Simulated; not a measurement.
# Cr2Pb3, PBEsol: a self-consistent calculation at fixed positions

Program: an electronic-structure code (development build), plane waves with its own PAW datasets. The cell is a crystal's, with a point defect. It was generated, and needn't be a real material.

## Input

Lengths are in Å, energies in eV and positions fractional. Keys for the starting density, mixing and convergence are left out.

```yaml
crystal:
  lattice:
    - [-0.018037, 5.574746, -0.008289]
    - [6.888763, -2.809618, -0.002908]
    - [2.985315, -0.000183, -6.396808]
  atoms:
    - { symbol: Cr, position: [0.758403, 0.593414, 0.596762] }
    - { symbol: Cr, position: [0.183585, 0.329507, 0.366193] }
    - { symbol: Pb, position: [0.13793, 0.285238, 0.895812] }
    - { symbol: Pb, position: [0.882531, 0.762544, 0.055571] }
    - { symbol: Pb, position: [0.432708, 0.990247, 0.261919] }
kpoints:
  mp_grid: { grid: [4, 3, 3], shift: [0.5, 0.5, 0.5] }
magnetization:
  spin_polarized: false
scf:
  occupations: { method: fermi_dirac }
  lower_state_search: "off"
hamiltonian:
  pseudopotentials: { kind: paw }
  xc: pbesol
basis:
  ecutwfc: 420
```

## Result

- Free energy: -41948.7921 eV per cell, -8389.7584 eV per atom (its zero depends on the PAW datasets)
- Energy extrapolated to zero smearing: -41948.3550 eV per cell
- Valence electrons: 70
- k-points at the start of the run: 18
- Spin: not polarised

Electrons near each atom are the smooth valence density's integral over a sphere (radii in Å: Cr 1.40, Pb 1.40). The spheres may overlap, only waves up to 11 Å⁻¹ are summed, and the values aren't ionic charges.

| Atom | Electrons |
|---|---|
| Cr 1 | 12.54 |
| Cr 2 | 12.53 |
| Pb 3 | 11.87 |
| Pb 4 | 11.84 |
| Pb 5 | 11.82 |

Long-wave Fourier components of the smooth valence density, as its integral over the cell times exp(-iG·r), in electrons:

| h k l | d, Å | Re | Im |
|---|---|---|---|
| 0 0 1 | 6.394 | 1.05 | -10.9 |
| 0 1 0 | 6.231 | -6.31 | -3.09 |
| 0 1 1 | 5.878 | 9.93 | -11.4 |
| 1 -1 0 | 5.102 | 17.6 | -3.40 |
| 1 0 0 | 5.075 | 10.5 | -4.47 |
| 1 -1 -1 | 4.368 | 1.80 | -6.43 |
| 1 0 1 | 4.365 | -1.81 | 5.66 |
| 0 1 -1 | 3.740 | 10.1 | 14.4 |
| 1 -1 1 | 3.692 | 4.06 | 9.67 |
| 1 0 -1 | 3.674 | 18.6 | -8.16 |
| 0 1 2 | 3.513 | 16.6 | 8.92 |
| 1 -2 -1 | 3.487 | 11.8 | -15.3 |
| 1 1 1 | 3.469 | 7.34 | 18.3 |
| 0 2 1 | 3.431 | -3.26 | 2.19 |

This state isn't known to be the ground state.
